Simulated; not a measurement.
# GdPd3B, a composed functional: a self-consistent calculation at fixed positions

Program: an electronic-structure code (development build), plane waves with its own PAW datasets. The cell matches entry 1511166 of the Crystallography Open Database, at 1.005 times its volume per atom.

## Input

Lengths are in Å, energies in eV and positions fractional. Keys for the starting density, mixing and convergence are left out.

```yaml
crystal:
  lattice:
    - [4.152801, 0.0, 0.0]
    - [0.0, 4.152801, 0.0]
    - [0.0, 0.0, 4.152801]
  atoms:
    - { symbol: Gd, position: [0.0, 0.0, 0.0], spin: 7.0 }
    - { symbol: Pd, position: [0.0, 0.5, 0.5], spin: -1.0 }
    - { symbol: Pd, position: [0.5, 0.0, 0.5], spin: 1.0 }
    - { symbol: Pd, position: [0.5, 0.5, 0.0], spin: -1.0 }
    - { symbol: B, position: [0.5, 0.5, 0.5] }
kpoints:
  mp_grid: { grid: [4, 4, 4], shift: [0, 0, 0] }
magnetization:
  spin_polarized: true
scf:
  occupations: { method: fermi_dirac, width: 0.0266 }
hamiltonian:
  pseudopotentials: { kind: paw }
  xc:
    exchange: pbe
    correlation: pbe
    exx: { coeff: 0.474, omega: 0.276 }
basis:
  ecutwfc: 420
```

## Result

- Free energy: -30429.6140 eV per cell, -6085.9228 eV per atom (its zero depends on the PAW datasets)
- Energy extrapolated to zero smearing: -30429.6122 eV per cell
- Valence electrons: 75
- k-points at the start of the run: 18
- Spin: collinear
- Total spin moment of the cell: about 7.6 μB

Electrons near each atom are the smooth valence density's integral over a sphere (radii in Å: Gd 1.40, Pd 1.40, B 1.15). The spheres may overlap, only waves up to 11 Å⁻¹ are summed, and the values aren't ionic charges. The spin moments are the program's own, from other spheres that don't overlap.

| Atom | Electrons | Spin moment, μB |
|---|---|---|
| Gd 1 | 15.68 | 7.06 |
| Pd 2 | 17.78 | 0.04 |
| Pd 3 | 17.78 | 0.12 |
| Pd 4 | 17.78 | 0.04 |
| B 5 | 3.36 | 0.06 |

Long-wave Fourier components of the smooth valence density, as its integral over the cell times exp(-iG·r), in electrons:

| h k l | d, Å | Re | Im |
|---|---|---|---|
| 0 0 1 | 4.153 | -3.24 | 0.00 |
| 0 1 0 | 4.153 | -3.23 | 0.00 |
| 1 0 0 | 4.153 | -3.24 | 0.00 |
| 0 1 1 | 2.937 | -0.10 | 0.00 |
| 0 1 -1 | 2.937 | -0.10 | 0.00 |
| 1 0 1 | 2.937 | -0.12 | 0.00 |
| 1 0 -1 | 2.937 | -0.12 | 0.00 |
| 1 1 0 | 2.937 | -0.10 | 0.00 |
| 1 -1 0 | 2.937 | -0.10 | 0.00 |
| 1 1 1 | 2.398 | 35.7 | 0.00 |
| 1 1 -1 | 2.398 | 35.7 | 0.00 |
| 1 -1 1 | 2.398 | 35.7 | 0.00 |
| 1 -1 -1 | 2.398 | 35.7 | 0.00 |
| 0 0 2 | 2.076 | 30.8 | 0.00 |

This state isn't known to be the ground state.
